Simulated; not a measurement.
# Al2Rh, PBE: a self-consistent calculation at fixed positions

Program: an electronic-structure code (development build), plane waves with its own PAW datasets. The cell is a known structure type with other elements put in, at an estimated volume. It was generated, and needn't be a real material.

## Input

Lengths are in Å, energies in eV and positions fractional. Keys for the starting density, mixing and convergence are left out.

```yaml
crystal:
  lattice:
    - [3.926476, 0.0, 0.0]
    - [-1.963238, 3.400428, 0.0]
    - [0.0, 0.0, 3.724246]
  atoms:
    - { symbol: Al, position: [0.3333, 0.6667, 0.5] }
    - { symbol: Al, position: [0.6666, 0.3333, 0.5] }
    - { symbol: Rh, position: [0.0, 0.0, 0.0] }
kpoints:
  mp_grid: { grid: [5, 5, 5], shift: [0.0, 0.0, 0.5] }
magnetization:
  spin_polarized: false
scf:
  occupations: { method: fermi_dirac }
  lower_state_search: "off"
hamiltonian:
  pseudopotentials: { kind: paw }
  xc: pbe
basis:
  ecutwfc: 420
```

## Result

- Free energy: -7476.5638 eV per cell, -2492.1879 eV per atom (its zero depends on the PAW datasets)
- Energy extrapolated to zero smearing: -7476.5315 eV per cell
- Valence electrons: 23
- k-points at the start of the run: 27
- Spin: not polarised

Electrons near each atom are the smooth valence density's integral over a sphere (radii in Å: Al 1.40, Rh 1.40). The spheres may overlap, only waves up to 11 Å⁻¹ are summed, and the values aren't ionic charges.

| Atom | Electrons |
|---|---|
| Al 1 | 2.46 |
| Al 2 | 2.46 |
| Rh 3 | 16.02 |

Long-wave Fourier components of the smooth valence density, as its integral over the cell times exp(-iG·r), in electrons:

| h k l | d, Å | Re | Im |
|---|---|---|---|
| 0 0 1 | 3.724 | 10.4 | 0.00 |
| 0 1 0 | 3.400 | 11.0 | 0.00 |
| 1 0 0 | 3.400 | 11.0 | 0.00 |
| 1 -1 0 | 3.400 | 11.0 | 0.00 |
| 0 1 1 | 2.511 | 9.14 | 0.00 |
| 0 1 -1 | 2.511 | 9.14 | 0.00 |
| 1 0 1 | 2.511 | 9.14 | 0.00 |
| 1 0 -1 | 2.511 | 9.14 | 0.00 |
| 1 -1 1 | 2.511 | 9.14 | 0.00 |
| 1 -1 -1 | 2.511 | 9.14 | 0.00 |
| 1 1 0 | 1.963 | 6.11 | 0.00 |
| 1 -2 0 | 1.963 | 6.11 | 0.00 |
| 2 -1 0 | 1.963 | 6.11 | 0.00 |
| 0 0 2 | 1.862 | 5.89 | 0.00 |

This state isn't known to be the ground state.
